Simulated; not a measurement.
# Os4B4La2, r2SCAN: a self-consistent calculation at fixed positions

Program: an electronic-structure code (development build), plane waves with its own PAW datasets. The cell is a known structure type with other elements put in, at an estimated volume. It was generated, and needn't be a real material.

## Input

Lengths are in Å, energies in eV and positions fractional. Keys for the starting density, mixing and convergence are left out.

```yaml
crystal:
  lattice:
    - [0.0, 4.735577, 3.03907]
    - [0.0, -4.735577, 3.03907]
    - [5.374796, 0.0, -3.03907]
  atoms:
    - { symbol: Os, position: [0.74566, 0.49566, 0.99132] }
    - { symbol: Os, position: [0.00434, 0.75434, 0.50868] }
    - { symbol: Os, position: [0.25434, 0.50434, 0.00868] }
    - { symbol: Os, position: [0.99566, 0.24566, 0.49132] }
    - { symbol: B, position: [0.697, 0.803, 0.25] }
    - { symbol: B, position: [0.053, 0.447, 0.25] }
    - { symbol: B, position: [0.303, 0.197, 0.75] }
    - { symbol: B, position: [0.947, 0.553, 0.75] }
    - { symbol: La, position: [0.375, 0.125, 0.25] }
    - { symbol: La, position: [0.625, 0.875, 0.75] }
kpoints:
  mp_grid: { grid: [4, 4, 4], shift: [0.5, 0.5, 0.5] }
magnetization:
  spin_polarized: false
scf:
  occupations: { method: cold, width: 0.1504 }
  lower_state_search: "off"
hamiltonian:
  pseudopotentials: { kind: paw }
  xc: r2scan
basis:
  ecutwfc: 500
```

## Result

- Free energy: -58750.8574 eV per cell, -5875.0857 eV per atom (its zero depends on the PAW datasets)
- Energy extrapolated to zero smearing: -58750.8580 eV per cell
- Valence electrons: 98
- k-points at the start of the run: 15
- Spin: not polarised

Electrons near each atom are the smooth valence density's integral over a sphere (radii in Å: Os 1.40, B 1.15, La 1.40). The spheres may overlap, only waves up to 11 Å⁻¹ are summed, and the values aren't ionic charges.

| Atom | Electrons |
|---|---|
| Os 1 | 15.29 |
| Os 2 | 15.29 |
| Os 3 | 15.29 |
| Os 4 | 15.29 |
| B 5 | 3.18 |
| B 6 | 3.18 |
| B 7 | 3.18 |
| B 8 | 3.18 |
| La 9 | 8.23 |
| La 10 | 8.23 |

Long-wave Fourier components of the smooth valence density, as its integral over the cell times exp(-iG·r), in electrons:

| h k l | d, Å | Re | Im |
|---|---|---|---|
| 0 1 0 | 4.619 | -17.3 | 0.00 |
| 0 1 -1 | 4.619 | -17.3 | 0.00 |
| 1 0 0 | 4.619 | 17.3 | 0.00 |
| 1 0 -1 | 4.619 | -17.3 | 0.00 |
| 1 -1 -1 | 3.553 | 3.41 | 0.00 |
| 1 -1 1 | 3.553 | -3.41 | 0.00 |
| 0 1 1 | 2.935 | -23.1 | 0.00 |
| 0 1 -2 | 2.935 | -23.1 | 0.00 |
| 1 0 1 | 2.935 | -23.1 | 0.00 |
| 1 0 -2 | 2.935 | 23.1 | 0.00 |
| 1 -2 0 | 2.711 | -7.97 | 0.00 |
| 1 -2 1 | 2.711 | 7.97 | 0.00 |
| 2 -1 0 | 2.711 | 7.97 | 0.00 |
| 2 -1 -1 | 2.711 | 7.97 | 0.00 |

This state isn't known to be the ground state.
